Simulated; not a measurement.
# Hg2Co4, a composed functional: a self-consistent calculation at fixed positions

Program: an electronic-structure code (development build), plane waves with its own PAW datasets. The cell is a known structure type with other elements put in, at an estimated volume. It was generated, and needn't be a real material.

## Input

Lengths are in Å, energies in eV and positions fractional. Keys for the starting density, mixing and convergence are left out.

```yaml
crystal:
  lattice:
    - [3.331394, 0.0, 0.0]
    - [0.0, 3.331394, 0.0]
    - [0.0, 0.0, 9.455359]
  atoms:
    - { symbol: Hg, position: [0.25, 0.75, 0.25] }
    - { symbol: Hg, position: [0.75, 0.25, 0.75] }
    - { symbol: Co, position: [0.25, 0.25, 0.3904] }
    - { symbol: Co, position: [0.25, 0.25, 0.8904] }
    - { symbol: Co, position: [0.75, 0.75, 0.6096] }
    - { symbol: Co, position: [0.75, 0.75, 0.1096] }
kpoints:
  mp_grid: { grid: [4, 4, 1], shift: [0, 0, 0] }
magnetization:
  spin_polarized: false
scf:
  occupations: { method: fermi_dirac }
hamiltonian:
  pseudopotentials: { kind: paw }
  xc:
    exchange: pbe
    correlation: pbe
    exx: { coeff: 0.342, omega: 0.177 }
basis:
  ecutwfc: 420
```

## Result

The hybrid ran on the mesh above. Its free energy and density were then corrected to a 5×5×2 mesh, by adding the change that a PBE run showed between the two meshes.

- Free energy: -48109.2737 eV per cell, -8018.2123 eV per atom (its zero depends on the PAW datasets)
- Valence electrons: 108
- k-points at the start of the run: 6
- Spin: not polarised

Electrons near each atom are the smooth valence density's integral over a sphere (radii in Å: Hg 1.40, Co 1.39). The spheres may overlap, only waves up to 11 Å⁻¹ are summed, and the values aren't ionic charges.

| Atom | Electrons |
|---|---|
| Hg 1 | 19.51 |
| Hg 2 | 19.51 |
| Co 3 | 17.16 |
| Co 4 | 17.16 |
| Co 5 | 17.16 |
| Co 6 | 17.16 |

Long-wave Fourier components of the smooth valence density, as its integral over the cell times exp(-iG·r), in electrons:

| h k l | d, Å | Re | Im |
|---|---|---|---|
| 0 0 2 | 4.728 | -21.2 | 0.00 |
| 0 1 1 | 3.142 | 25.6 | 0.00 |
| 0 1 -1 | 3.142 | -25.6 | 0.00 |
| 1 0 1 | 3.142 | -25.6 | 0.00 |
| 1 0 -1 | 3.142 | 25.6 | 0.00 |
| 0 1 2 | 2.723 | 47.2 | 0.00 |
| 0 1 -2 | 2.723 | -47.2 | 0.00 |
| 1 0 2 | 2.723 | 47.2 | 0.00 |
| 1 0 -2 | 2.723 | -47.2 | 0.00 |
| 0 0 4 | 2.364 | -21.8 | 0.00 |
| 1 1 0 | 2.356 | -24.2 | 0.00 |
| 1 -1 0 | 2.356 | 24.2 | 0.00 |
| 0 1 3 | 2.289 | -19.0 | 0.00 |
| 0 1 -3 | 2.289 | 19.0 | 0.00 |

This state isn't known to be the ground state.
